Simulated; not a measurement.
# Bi4Pd6S4, r2SCAN: a self-consistent calculation at fixed positions

Program: an electronic-structure code (development build), plane waves with its own PAW datasets. The cell is a slab in vacuum. It was generated, and needn't be a real material.

## Input

Lengths are in Å, energies in eV and positions fractional. Keys for the starting density, mixing and convergence are left out.

```yaml
crystal:
  lattice:
    - [8.066745, 0.0, 0.0]
    - [0.384289, -8.095354, 0.0]
    - [0.0, 0.0, 19.59586382]
  atoms:
    - { symbol: Bi, position: [0.875153, 0.38252, 0.56623499] }
    - { symbol: Bi, position: [0.407024, 0.414826, 0.55030401] }
    - { symbol: Bi, position: [0.887827, 0.900622, 0.55839555] }
    - { symbol: Bi, position: [0.380181, 0.896904, 0.55462942] }
    - { symbol: Pd, position: [0.410928, 0.630145, 0.43376501] }
    - { symbol: Pd, position: [0.37668, 0.127417, 0.48301221] }
    - { symbol: Pd, position: [0.688885, 0.41488, 0.44731508] }
    - { symbol: Pd, position: [0.087723, 0.901182, 0.45446287] }
    - { symbol: Pd, position: [0.648406, 0.6828, 0.552842] }
    - { symbol: Pd, position: [0.180058, 0.629874, 0.56106021] }
    - { symbol: S, position: [0.091269, 0.604432, 0.44640997] }
    - { symbol: S, position: [0.665976, 0.138999, 0.46778619] }
    - { symbol: S, position: [0.68101, 0.678121, 0.44962125] }
    - { symbol: S, position: [0.108382, 0.183456, 0.44835257] }
kpoints:
  mp_grid: { grid: [3, 3, 1], shift: [0.0, 0.5, 0.0] }
magnetization:
  spin_polarized: false
scf:
  occupations: { method: gaussian, width: 0.0199 }
  lower_state_search: "off"
hamiltonian:
  pseudopotentials: { kind: paw }
  xc: r2scan
efield:
  axis: 3
  dipole_correction: true
basis:
  ecutwfc: 500
```

## Result

- Free energy: -95178.2149 eV per cell, -6798.4439 eV per atom (its zero depends on the PAW datasets)
- Energy extrapolated to zero smearing: -95178.2149 eV per cell
- Valence electrons: 192
- k-points at the start of the run: 5
- Spin: not polarised

Electrons near each atom are the smooth valence density's integral over a sphere (radii in Å: Bi 1.40, Pd 1.40, S 1.32). The spheres may overlap, only waves up to 11 Å⁻¹ are summed, and the values aren't ionic charges.

| Atom | Electrons |
|---|---|
| Bi 1 | 12.65 |
| Bi 2 | 12.87 |
| Bi 3 | 12.76 |
| Bi 4 | 12.97 |
| Pd 5 | 17.27 |
| Pd 6 | 17.64 |
| Pd 7 | 17.55 |
| Pd 8 | 17.35 |
| Pd 9 | 17.65 |
| Pd 10 | 17.39 |
| S 11 | 5.23 |
| S 12 | 5.32 |
| S 13 | 5.93 |
| S 14 | 5.30 |

Long-wave Fourier components of the smooth valence density, as its integral over the cell times exp(-iG·r), in electrons:

| h k l | d, Å | Re | Im |
|---|---|---|---|
| 0 0 1 | 19.596 | -179 | 6.38 |
| 0 0 2 | 9.798 | 142 | -10.6 |
| 0 1 0 | 8.095 | -19.8 | 28.1 |
| 1 0 0 | 8.058 | -18.6 | -10.8 |
| 0 1 1 | 7.482 | 11.5 | -27.0 |
| 0 1 -1 | 7.482 | 22.6 | -23.5 |
| 1 0 1 | 7.452 | 15.9 | 14.1 |
| 1 0 -1 | 7.452 | 20.1 | 6.98 |
| 0 0 3 | 6.532 | -92.1 | 11.4 |
| 0 1 2 | 6.241 | 1.03 | 20.8 |
| 0 1 -2 | 6.241 | -19.9 | 13.9 |
| 1 0 2 | 6.223 | -12.8 | -15.5 |
| 1 0 -2 | 6.223 | -20.0 | -3.78 |
| 1 1 0 | 5.851 | 27.3 | -11.8 |

This state isn't known to be the ground state.
